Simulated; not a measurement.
# Na6Al2P4, a composed functional: a self-consistent calculation at fixed positions

Program: an electronic-structure code (development build), plane waves with its own PAW datasets. The cell is a slab in vacuum. It was generated, and needn't be a real material.

## Input

Lengths are in Å, energies in eV and positions fractional. Keys for the starting density, mixing and convergence are left out.

```yaml
crystal:
  lattice:
    - [6.843338, 0.0, 0.0]
    - [3.385491, 7.344159, 0.0]
    - [0.0, 0.0, 13.026634]
  atoms:
    - { symbol: Na, position: [0.616926, 0.742306, 0.311988] }
    - { symbol: Na, position: [0.537722, 0.913621, 0.0945] }
    - { symbol: Al, position: [0.136157, 0.749249, 0.318739] }
    - { symbol: Al, position: [0.049806, 0.917564, 0.11179] }
    - { symbol: P, position: [0.216282, 0.993254, 0.261549] }
    - { symbol: P, position: [0.975432, 0.673909, 0.173312] }
    - { symbol: P, position: [0.459421, 0.486047, 0.381925] }
    - { symbol: P, position: [0.704284, 0.182445, 0.047626] }
    - { symbol: Na, position: [0.144201, 0.356795, 0.353505] }
    - { symbol: Na, position: [0.012983, 0.326228, 0.082656] }
    - { symbol: Na, position: [0.720529, 0.135655, 0.29382] }
    - { symbol: Na, position: [0.424731, 0.515314, 0.12436] }
kpoints:
  mp_grid: { grid: [3, 3, 1], shift: [0.5, 0.5, 0.0] }
magnetization:
  spin_polarized: false
scf:
  occupations: { method: methfessel_paxton, width: 0.0961 }
  lower_state_search: "off"
hamiltonian:
  pseudopotentials: { kind: paw }
  xc: { exchange: rpbe, correlation: pbe }
basis:
  ecutwfc: 420
```

## Result

- Free energy: -13053.0415 eV per cell, -1087.7535 eV per atom (its zero depends on the PAW datasets)
- Energy extrapolated to zero smearing: -13053.0412 eV per cell
- Valence electrons: 80
- k-points at the start of the run: 5
- Spin: not polarised

Electrons near each atom are the smooth valence density's integral over a sphere (radii in Å: Na 1.40, Al 1.40, P 1.39). The spheres may overlap, only waves up to 11 Å⁻¹ are summed, and the values aren't ionic charges.

| Atom | Electrons |
|---|---|
| Na 1 | 8.31 |
| Na 2 | 8.24 |
| Al 3 | 2.11 |
| Al 4 | 2.03 |
| P 5 | 4.48 |
| P 6 | 4.52 |
| P 7 | 4.25 |
| P 8 | 4.23 |
| Na 9 | 8.22 |
| Na 10 | 8.21 |
| Na 11 | 8.22 |
| Na 12 | 8.26 |

Long-wave Fourier components of the smooth valence density, as the integral over the cell of the density times exp(-iG·r), in electrons:

| h k l | d, Å | Re | Im |
|---|---|---|---|
| 0 0 1 | 13.027 | 13.9 | -56.8 |
| 0 1 0 | 7.344 | -3.42 | -3.85 |
| 0 0 2 | 6.513 | -11.7 | -6.53 |
| 0 1 1 | 6.397 | 4.13 | -0.01 |
| 0 1 -1 | 6.397 | 3.18 | -3.39 |
| 1 0 0 | 6.215 | -6.74 | 2.06 |
| 1 1 0 | 6.191 | -3.23 | -0.82 |
| 1 0 1 | 5.609 | 0.71 | 8.22 |
| 1 0 -1 | 5.609 | -1.51 | -1.46 |
| 1 1 1 | 5.592 | 0.14 | 0.60 |
| 1 1 -1 | 5.592 | 0.68 | -4.64 |
| 0 1 2 | 4.873 | -0.99 | -8.10 |
| 0 1 -2 | 4.873 | -6.25 | -4.98 |
| 1 0 2 | 4.496 | 0.98 | -0.94 |

This state isn't known to be the ground state.
